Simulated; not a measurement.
# Pt2, a composed functional: a self-consistent calculation at fixed positions

Program: an electronic-structure code (development build), plane waves with its own PAW datasets. The cell is a known structure type with other elements put in, then strained and with its atoms displaced. It was generated, and needn't be a real material.

## Input

Lengths are in Å, energies in eV and positions fractional. Keys for the starting density, mixing and convergence are left out.

```yaml
crystal:
  lattice:
    - [1.374914, 2.373202, -0.003047]
    - [-1.374206, 2.372793, 0.0044]
    - [-0.012025, 0.001261, 4.437476]
  atoms:
    - { symbol: Pt, position: [0.412705, 0.317795, 0.207503] }
    - { symbol: Pt, position: [0.781574, 0.680563, 0.749922] }
kpoints:
  mp_grid: { grid: [7, 7, 4], shift: [0.0, 0.0, 0.0] }
magnetization:
  spin_polarized: false
scf:
  occupations: { method: fermi_dirac }
  lower_state_search: "off"
hamiltonian:
  pseudopotentials: { kind: paw }
  xc: { exchange: r2scan, correlation: pbe }
basis:
  ecutwfc: 500
```

## Result

- Free energy: -25069.3273 eV per cell, -12534.6636 eV per atom (its zero depends on the PAW datasets)
- Energy extrapolated to zero smearing: -25069.2686 eV per cell
- Valence electrons: 36
- k-points at the start of the run: 99
- Spin: not polarised

Electrons near each atom are the smooth valence density's integral over a sphere (radii in Å: Pt 1.40). The spheres may overlap, only waves up to 11 Å⁻¹ are summed, and the values aren't ionic charges.

| Atom | Electrons |
|---|---|
| Pt 1 | 17.30 |
| Pt 2 | 17.30 |

Long-wave Fourier components of the smooth valence density, as its integral over the cell times exp(-iG·r), in electrons:

| h k l | d, Å | Re | Im |
|---|---|---|---|
| 0 0 1 | 4.437 | 3.71 | 0.50 |
| 1 0 0 | 2.379 | -5.48 | 3.84 |
| 0 1 0 | 2.378 | -6.98 | -0.04 |
| 1 1 0 | 2.373 | -9.12 | 6.31 |
| 0 0 2 | 2.219 | -14.1 | -3.85 |
| 0 1 1 | 2.101 | -13.2 | -1.84 |
| 1 0 -1 | 2.101 | 8.74 | -8.05 |
| 1 1 1 | 2.093 | 8.00 | -4.08 |
| 1 0 1 | 2.093 | -11.8 | 6.11 |
| 1 1 -1 | 2.092 | -8.46 | 7.70 |
| 0 1 -1 | 2.092 | 11.6 | -1.50 |
| 0 1 2 | 1.627 | 1.29 | 0.36 |
| 1 0 -2 | 1.626 | 3.35 | -4.03 |
| 1 1 2 | 1.621 | 6.57 | -2.31 |

This state isn't known to be the ground state.
